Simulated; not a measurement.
# Tl3S4, a composed functional: a self-consistent calculation at fixed positions

Program: an electronic-structure code (development build), plane waves with its own PAW datasets. The cell is a crystal's, with a point defect. It was generated, and needn't be a real material.

## Input

Lengths are in Å, energies in eV and positions fractional. Keys for the starting density, mixing and convergence are left out.

```yaml
crystal:
  lattice:
    - [6.113941, 3.540763, -0.075118]
    - [-2.055007, 3.570254, -0.01002]
    - [1.980159, 1.126318, 7.15394]
  atoms:
    - { symbol: Tl, position: [0.986, 0.527737, 0.514828] }
    - { symbol: Tl, position: [0.005645, 0.011924, 0.993291] }
    - { symbol: Tl, position: [0.473943, 0.509007, 0.999094] }
    - { symbol: S, position: [0.244522, 0.499229, 0.794234] }
    - { symbol: S, position: [0.713515, 0.984053, 0.767827] }
    - { symbol: S, position: [0.267839, 0.011678, 0.216888] }
    - { symbol: S, position: [0.748636, 0.527031, 0.207563] }
kpoints:
  mp_grid: { grid: [3, 5, 3], shift: [0.5, 0.5, 0.0] }
magnetization:
  spin_polarized: false
scf:
  occupations: { method: fermi_dirac }
  lower_state_search: "off"
hamiltonian:
  pseudopotentials: { kind: paw }
  xc:
    exchange: { pbe: { weight: 1.0, kappa: 0.957, mu: 0.2045 } }
    correlation: pbe
basis:
  ecutwfc: 420
```

## Result

- Free energy: -37869.8465 eV per cell, -5409.9781 eV per atom (its zero depends on the PAW datasets)
- Energy extrapolated to zero smearing: -37869.7884 eV per cell
- Valence electrons: 63
- k-points at the start of the run: 23
- Spin: not polarised

Electrons near each atom are the smooth valence density's integral over a sphere (radii in Å: Tl 1.40, S 1.32). The spheres may overlap, only waves up to 11 Å⁻¹ are summed, and the values aren't ionic charges.

| Atom | Electrons |
|---|---|
| Tl 1 | 11.08 |
| Tl 2 | 11.09 |
| Tl 3 | 11.18 |
| S 4 | 5.16 |
| S 5 | 5.08 |
| S 6 | 5.12 |
| S 7 | 5.04 |

Long-wave Fourier components of the smooth valence density, as its integral over the cell times exp(-iG·r), in electrons:

| h k l | d, Å | Re | Im |
|---|---|---|---|
| 0 0 1 | 7.178 | 15.8 | 1.64 |
| 1 0 0 | 6.755 | 9.58 | -1.29 |
| 1 0 1 | 5.849 | -10.7 | -2.54 |
| 1 0 -1 | 4.326 | -8.94 | -3.94 |
| 0 1 0 | 4.119 | -8.75 | 2.13 |
| 1 0 2 | 3.643 | 10.7 | -1.95 |
| 0 0 2 | 3.589 | 12.1 | -1.28 |
| 0 1 -1 | 3.580 | 7.32 | -0.95 |
| 0 1 1 | 3.565 | 7.04 | -1.85 |
| 1 1 0 | 3.523 | 5.51 | 0.60 |
| 1 -1 0 | 3.511 | 7.92 | 0.04 |
| 2 0 1 | 3.474 | 6.94 | 1.81 |
| 2 0 0 | 3.377 | 10.5 | 2.33 |
| 1 -1 1 | 3.369 | 10.7 | 2.50 |

This state isn't known to be the ground state.
